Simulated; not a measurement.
# Bi4Fe4O12, PBE: a self-consistent calculation at fixed positions

Program: an electronic-structure code (development build), plane waves with its own PAW datasets. The cell matches entry 2102913 of the Crystallography Open Database, at 0.994 times its volume per atom.

## Input

Lengths are in Å, energies in eV and positions fractional. Keys for the starting density, mixing and convergence are left out.

```yaml
crystal:
  lattice:
    - [2.79329971, 1.61270977, 4.63590185]
    - [-2.79329971, 1.61270977, 4.63590185]
    - [0.0, -6.45083907, 9.27180371]
  atoms:
    - { symbol: Bi, position: [0.0, 0.0, 0.0] }
    - { symbol: Bi, position: [0.0, 0.0, 0.5] }
    - { symbol: Bi, position: [0.5, 0.5, 0.25] }
    - { symbol: Bi, position: [0.5, 0.5, 0.75] }
    - { symbol: Fe, position: [0.22125, 0.22125, 0.110625], spin: 4.0 }
    - { symbol: Fe, position: [0.22125, 0.22125, 0.610625], spin: 4.0 }
    - { symbol: Fe, position: [0.72125, 0.72125, 0.360625], spin: -4.0 }
    - { symbol: Fe, position: [0.72125, 0.72125, 0.860625], spin: -4.0 }
    - { symbol: O, position: [0.40118, 0.52208, 0.46799] }
    - { symbol: O, position: [0.40118, 0.52208, 0.96799] }
    - { symbol: O, position: [0.93598, 0.40118, 0.26104] }
    - { symbol: O, position: [0.93598, 0.40118, 0.76104] }
    - { symbol: O, position: [0.52208, 0.93598, 0.20059] }
    - { symbol: O, position: [0.52208, 0.93598, 0.70059] }
    - { symbol: O, position: [0.43598, 0.02208, 0.45059] }
    - { symbol: O, position: [0.43598, 0.02208, 0.95059] }
    - { symbol: O, position: [0.02208, 0.90118, 0.21799] }
    - { symbol: O, position: [0.02208, 0.90118, 0.71799] }
    - { symbol: O, position: [0.90118, 0.43598, 0.01104] }
    - { symbol: O, position: [0.90118, 0.43598, 0.51104] }
kpoints:
  mp_grid: { grid: [4, 4, 2], shift: [0.0, 0.0, 0.0] }
magnetization:
  spin_polarized: true
scf:
  occupations: { method: fermi_dirac }
hamiltonian:
  pseudopotentials: { kind: paw }
  xc: pbe
basis:
  ecutwfc: 420
```

## Result

- Free energy: -74311.9017 eV per cell, -3715.5951 eV per atom (its zero depends on the PAW datasets)
- Energy extrapolated to zero smearing: -74311.8933 eV per cell
- Valence electrons: 196
- k-points at the start of the run: 20
- Spin: collinear
- Total spin moment of the cell: about 0.0 μB

Electrons near each atom are the smooth valence density's integral over a sphere (radii in Å: Bi 1.40, Fe 1.40, O 0.95). The spheres may overlap, only waves up to 11 Å⁻¹ are summed, and the values aren't ionic charges. The spin moments are the program's own, from other spheres that don't overlap.

| Atom | Electrons | Spin moment, μB |
|---|---|---|
| Bi 1 | 12.63 | 0.00 |
| Bi 2 | 12.63 | 0.00 |
| Bi 3 | 12.63 | 0.00 |
| Bi 4 | 12.63 | 0.00 |
| Fe 5 | 15.92 | 3.46 |
| Fe 6 | 15.92 | 3.46 |
| Fe 7 | 15.92 | -3.46 |
| Fe 8 | 15.92 | -3.46 |
| O 9 | 5.66 | 0.07 |
| O 10 | 5.66 | 0.07 |
| O 11 | 5.66 | 0.07 |
| O 12 | 5.66 | 0.07 |
| O 13 | 5.66 | 0.07 |
| O 14 | 5.66 | 0.07 |
| O 15 | 5.66 | -0.07 |
| O 16 | 5.66 | -0.07 |
| O 17 | 5.66 | -0.07 |
| O 18 | 5.66 | -0.07 |
| O 19 | 5.66 | -0.07 |
| O 20 | 5.66 | -0.07 |

Long-wave Fourier components of the smooth valence density, as its integral over the cell times exp(-iG·r), in electrons:

| h k l | d, Å | Re | Im |
|---|---|---|---|
| 0 1 2 | 3.971 | -20.4 | -31.3 |
| 1 0 2 | 3.971 | -20.4 | -31.3 |
| 1 1 0 | 3.971 | -20.4 | -31.3 |
| 1 2 2 | 2.824 | 52.9 | 16.6 |
| 2 1 2 | 2.824 | 52.9 | 16.6 |
| 1 1 4 | 2.824 | 52.9 | 16.6 |
| 1 -1 0 | 2.793 | 53.1 | 0.00 |
| 0 1 -2 | 2.793 | 53.1 | 0.00 |
| 1 0 -2 | 2.793 | 53.1 | 0.00 |
| 0 2 2 | 2.393 | 16.5 | -13.4 |
| 2 0 2 | 2.393 | -16.5 | 13.4 |
| 1 0 4 | 2.393 | 16.5 | -13.4 |
| 0 1 4 | 2.393 | -16.5 | 13.4 |
| 1 2 0 | 2.393 | -16.5 | 13.4 |

This state isn't known to be the ground state.
